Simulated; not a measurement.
# VF6Cs2Tl, r2SCAN +U: a self-consistent calculation at fixed positions

Program: an electronic-structure code (development build), plane waves with its own PAW datasets. The cell is disordered. It was generated, and needn't be a real material.

## Input

Lengths are in Å, energies in eV and positions fractional. Keys for the starting density, mixing and convergence are left out.

```yaml
crystal:
  lattice:
    - [7.017335, 0.091857, -0.468058]
    - [-0.734631, 5.324026, -1.234651]
    - [-0.666237, 0.28694, 5.721646]
  atoms:
    - { symbol: V, position: [0.747238, 0.694734, 0.561594] }
    - { symbol: F, position: [0.664956, 0.208193, 0.551303] }
    - { symbol: F, position: [0.290342, 0.652041, 0.215288] }
    - { symbol: F, position: [0.138174, 0.199682, 0.099703] }
    - { symbol: F, position: [0.475905, 0.37677, 0.454976] }
    - { symbol: F, position: [0.054874, 0.726116, 0.445614] }
    - { symbol: F, position: [0.293844, 0.769986, 0.647645] }
    - { symbol: Cs, position: [0.596224, 0.09481, 0.022774] }
    - { symbol: Cs, position: [0.101053, 0.257959, 0.60117] }
    - { symbol: Tl, position: [0.924459, 0.627421, 0.042678] }
kpoints:
  mp_grid: { grid: [3, 4, 3], shift: [0.5, 0.5, 0.5] }
magnetization:
  spin_polarized: false
scf:
  occupations: { method: fermi_dirac, width: 0.0459 }
  lower_state_search: "off"
hamiltonian:
  pseudopotentials: { kind: paw }
  xc: r2scan
  hubbard:
    projectors: all-electron-ortho-atomic
    sites: [{ species: V, l: d, u_eff: 4.83 }]
basis:
  ecutwfc: 500
```

## Result

- Free energy: -30597.5711 eV per cell, -3059.7571 eV per atom (its zero depends on the PAW datasets)
- Energy extrapolated to zero smearing: -30597.5373 eV per cell
- Valence electrons: 86
- k-points at the start of the run: 18
- Spin: not polarised

Electrons near each atom are the smooth valence density's integral over a sphere (radii in Å: V 1.40, F 0.96, Cs 1.40, Tl 1.40). The spheres may overlap, only waves up to 11 Å⁻¹ are summed, and the values aren't ionic charges.

| Atom | Electrons |
|---|---|
| V 1 | 11.41 |
| F 2 | 6.64 |
| F 3 | 6.57 |
| F 4 | 6.63 |
| F 5 | 6.58 |
| F 6 | 6.64 |
| F 7 | 6.60 |
| Cs 8 | 6.68 |
| Cs 9 | 6.70 |
| Tl 10 | 11.15 |

Eigenvalues of the Hubbard occupation matrices (for one spin):

- V 1 3d: 0.02 0.03 0.03 0.68 0.98

Long-wave Fourier components of the smooth valence density, as its integral over the cell times exp(-iG·r), in electrons:

| h k l | d, Å | Re | Im |
|---|---|---|---|
| 1 0 0 | 6.852 | 6.70 | 0.30 |
| 0 0 1 | 5.578 | -14.8 | -2.85 |
| 0 1 0 | 5.392 | -11.0 | 9.06 |
| 1 0 -1 | 4.827 | 15.3 | -0.92 |
| 1 -1 0 | 4.554 | -4.00 | -10.5 |
| 0 1 -1 | 4.286 | 5.32 | -9.15 |
| 1 1 0 | 3.979 | -4.49 | 9.61 |
| 1 0 1 | 3.954 | 0.97 | -6.68 |
| 1 1 -1 | 3.709 | -19.4 | -2.41 |
| 0 1 1 | 3.567 | 4.24 | 0.00 |
| 1 -1 1 | 3.562 | -5.23 | 3.92 |
| 1 -1 -1 | 3.494 | -5.08 | 5.50 |
| 2 0 0 | 3.426 | -6.08 | -7.80 |
| 2 0 -1 | 3.222 | 5.69 | 12.5 |

This state isn't known to be the ground state.
